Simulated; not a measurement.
# Cl10Ga2, r2SCAN: a self-consistent calculation at fixed positions

Program: an electronic-structure code (development build), plane waves with its own PAW datasets. The cell is a known structure type with other elements put in, then strained and with its atoms displaced. It was generated, and needn't be a real material.

## Input

Lengths are in Å, energies in eV and positions fractional. Keys for the starting density, mixing and convergence are left out.

```yaml
crystal:
  lattice:
    - [3.683224, 6.384144, -0.023729]
    - [-3.654515, 6.367569, 0.000675]
    - [-0.026098, -0.014234, 7.878435]
  atoms:
    - { symbol: Cl, position: [0.272517, 0.321046, 0.548067] }
    - { symbol: Cl, position: [0.680417, 0.637683, 0.029523] }
    - { symbol: Cl, position: [0.319993, 0.35297, 0.98096] }
    - { symbol: Cl, position: [0.650911, 0.662243, 0.493683] }
    - { symbol: Ga, position: [0.342557, 0.340225, 0.256415] }
    - { symbol: Ga, position: [0.671069, 0.669558, 0.782045] }
    - { symbol: Cl, position: [0.144969, 0.129327, 0.23123] }
    - { symbol: Cl, position: [0.892094, 0.26396, 0.75892] }
    - { symbol: Cl, position: [0.689277, 0.111454, 0.234336] }
    - { symbol: Cl, position: [0.832921, 0.847743, 0.721487] }
    - { symbol: Cl, position: [0.145536, 0.726224, 0.241957] }
    - { symbol: Cl, position: [0.315836, 0.845947, 0.755003] }
kpoints:
  mp_grid: { grid: [3, 3, 3], shift: [0.5, 0.0, 0.5] }
magnetization:
  spin_polarized: false
scf:
  occupations: { method: fermi_dirac }
  lower_state_search: "off"
hamiltonian:
  pseudopotentials: { kind: paw }
  xc: r2scan
basis:
  ecutwfc: 500
```

## Result

- Free energy: -18420.5987 eV per cell, -1535.0499 eV per atom (its zero depends on the PAW datasets)
- Energy extrapolated to zero smearing: -18420.2173 eV per cell
- Valence electrons: 96
- k-points at the start of the run: 14
- Spin: not polarised

Electrons near each atom are the smooth valence density's integral over a sphere (radii in Å: Cl 1.28, Ga 1.40). The spheres may overlap, only waves up to 11 Å⁻¹ are summed, and the values aren't ionic charges.

| Atom | Electrons |
|---|---|
| Cl 1 | 6.05 |
| Cl 2 | 6.35 |
| Cl 3 | 6.13 |
| Cl 4 | 6.06 |
| Ga 5 | 12.04 |
| Ga 6 | 12.64 |
| Cl 7 | 5.97 |
| Cl 8 | 5.99 |
| Cl 9 | 6.12 |
| Cl 10 | 6.12 |
| Cl 11 | 6.03 |
| Cl 12 | 6.09 |

Long-wave Fourier components of the smooth valence density, as its integral over the cell times exp(-iG·r), in electrons:

| h k l | d, Å | Re | Im |
|---|---|---|---|
| 0 0 1 | 7.878 | 3.18 | 0.98 |
| 1 1 0 | 6.376 | -14.5 | -2.06 |
| 1 0 0 | 6.372 | -10.9 | -0.94 |
| 0 1 0 | 6.348 | -10.8 | 1.41 |
| 1 0 -1 | 4.973 | 20.3 | 0.94 |
| 1 1 -1 | 4.965 | -22.7 | 2.00 |
| 0 1 1 | 4.952 | -23.3 | -0.36 |
| 1 1 1 | 4.947 | 25.9 | -4.91 |
| 1 0 1 | 4.936 | -23.2 | 3.04 |
| 0 1 -1 | 4.933 | 18.9 | 1.70 |
| 0 0 2 | 3.939 | -29.0 | -1.42 |
| 2 1 0 | 3.685 | 27.0 | -2.26 |
| 1 2 0 | 3.671 | 28.6 | 2.07 |
| 1 -1 0 | 3.669 | 29.9 | 3.38 |

This state isn't known to be the ground state.
